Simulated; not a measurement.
# Ni2Ta, a composed functional: a self-consistent calculation at fixed positions

Program: an electronic-structure code (development build), plane waves with its own PAW datasets. The cell matches entry 1523688 of the Crystallography Open Database, at 0.970 times its volume per atom.

## Input

Lengths are in Å, energies in eV and positions fractional. Keys for the starting density, mixing and convergence are left out.

```yaml
crystal:
  lattice:
    - [0.0, 3.122538, 0.0]
    - [3.122538, 0.0, 0.0]
    - [1.561269, 1.561269, -3.913073]
  atoms:
    - { symbol: Ni, position: [0.333, 0.333, 0.334] }
    - { symbol: Ni, position: [0.667, 0.667, 0.666] }
    - { symbol: Ta, position: [0.0, 0.0, 0.0] }
kpoints:
  mp_grid: { grid: [4, 4, 3], shift: [0, 0, 0] }
magnetization:
  spin_polarized: false
scf:
  occupations: { method: gaussian, width: 0.0285 }
hamiltonian:
  pseudopotentials: { kind: paw }
  xc: { exchange: pbe, correlation: pbe, exx: { coeff: 0.064 } }
basis:
  ecutwfc: 420
```

## Result

The hybrid ran on the mesh above. Its free energy and density were then corrected to a 6×6×5 mesh, by adding the change that a PBE run showed between the two meshes.

- Free energy: -21611.1335 eV per cell, -7203.7112 eV per atom (its zero depends on the PAW datasets)
- Valence electrons: 49
- k-points at the start of the run: 17
- Spin: not polarised

Electrons near each atom are the smooth valence density's integral over a sphere (radii in Å: Ni 1.38, Ta 1.40). The spheres may overlap, only waves up to 11 Å⁻¹ are summed, and the values aren't ionic charges.

| Atom | Electrons |
|---|---|
| Ni 1 | 18.08 |
| Ni 2 | 18.08 |
| Ta 3 | 11.34 |

Long-wave Fourier components of the smooth valence density, as its integral over the cell times exp(-iG·r), in electrons:

| h k l | d, Å | Re | Im |
|---|---|---|---|
| 0 0 1 | 3.913 | -6.78 | 0.00 |
| 0 1 0 | 2.900 | -7.14 | 0.00 |
| 0 1 1 | 2.900 | -7.13 | 0.00 |
| 1 0 0 | 2.900 | -7.14 | 0.00 |
| 1 0 1 | 2.900 | -7.13 | 0.00 |
| 1 1 1 | 2.208 | 26.7 | 0.00 |
| 1 -1 0 | 2.208 | 26.7 | 0.00 |
| 0 1 2 | 2.002 | 24.3 | 0.00 |
| 0 1 -1 | 2.002 | 24.3 | 0.00 |
| 1 0 2 | 2.002 | 24.3 | 0.00 |
| 1 0 -1 | 2.002 | 24.3 | 0.00 |
| 0 0 2 | 1.956 | -6.95 | 0.00 |
| 1 1 0 | 1.923 | -6.97 | 0.00 |
| 1 1 2 | 1.923 | -6.97 | 0.00 |

This state isn't known to be the ground state.
